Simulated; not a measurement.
# Tl2Se4Si2, RPBE: a self-consistent calculation at fixed positions

Program: an electronic-structure code (development build), plane waves with its own PAW datasets. The cell is a known structure type with other elements put in, at an estimated volume. It was generated, and needn't be a real material.

## Input

Lengths are in Å, energies in eV and positions fractional. Keys for the starting density, mixing and convergence are left out.

```yaml
crystal:
  lattice:
    - [0.0, 0.0, 6.339867]
    - [4.075056, -4.075056, 3.169934]
    - [4.075056, 4.075056, -3.169934]
  atoms:
    - { symbol: Tl, position: [0.25, 0.0, 0.0] }
    - { symbol: Tl, position: [0.75, 0.0, 0.0] }
    - { symbol: Se, position: [0.6667, 0.5, 0.8334] }
    - { symbol: Se, position: [0.1667, 0.1666, 0.5] }
    - { symbol: Se, position: [0.3333, 0.5, 0.1666] }
    - { symbol: Se, position: [0.8333, 0.8334, 0.5] }
    - { symbol: Si, position: [0.75, 0.5, 0.5] }
    - { symbol: Si, position: [0.25, 0.5, 0.5] }
kpoints:
  mp_grid: { grid: [4, 3, 3], shift: [0.5, 0.5, 0.5] }
magnetization:
  spin_polarized: false
scf:
  occupations: { method: cold, width: 0.0309 }
  lower_state_search: "off"
hamiltonian:
  pseudopotentials: { kind: paw }
  xc: rpbe
basis:
  ecutwfc: 420
```

## Result

- Free energy: -46098.1712 eV per cell, -5762.2714 eV per atom (its zero depends on the PAW datasets)
- Energy extrapolated to zero smearing: -46098.1706 eV per cell
- Valence electrons: 98
- k-points at the start of the run: 12
- Spin: not polarised

Electrons near each atom are the smooth valence density's integral over a sphere (radii in Å: Tl 1.40, Se 1.40, Si 1.40). The spheres may overlap, only waves up to 11 Å⁻¹ are summed, and the values aren't ionic charges.

| Atom | Electrons |
|---|---|
| Tl 1 | 11.15 |
| Tl 2 | 11.15 |
| Se 3 | 14.97 |
| Se 4 | 14.97 |
| Se 5 | 14.97 |
| Se 6 | 14.97 |
| Si 7 | 3.17 |
| Si 8 | 3.17 |

Long-wave Fourier components of the smooth valence density, as its integral over the cell times exp(-iG·r), in electrons:

| h k l | d, Å | Re | Im |
|---|---|---|---|
| 0 0 1 | 5.763 | 1.65 | 0.00 |
| 0 1 0 | 5.763 | 1.65 | 0.00 |
| 0 1 -1 | 4.075 | -3.82 | 0.00 |
| 0 1 1 | 4.075 | -3.82 | 0.00 |
| 2 1 -1 | 3.170 | 28.2 | 0.00 |
| 1 0 1 | 3.160 | -33.8 | 0.00 |
| 1 -1 0 | 3.160 | 33.8 | 0.00 |
| 1 1 1 | 3.160 | 33.8 | 0.00 |
| 1 1 -2 | 3.160 | -33.8 | 0.00 |
| 1 2 -1 | 3.160 | 33.8 | 0.00 |
| 1 -1 -1 | 3.160 | -33.8 | 0.00 |
| 1 0 -2 | 3.160 | 33.8 | 0.00 |
| 1 2 0 | 3.160 | -33.8 | 0.00 |
| 0 0 2 | 2.881 | 25.4 | 0.00 |

This state isn't known to be the ground state.
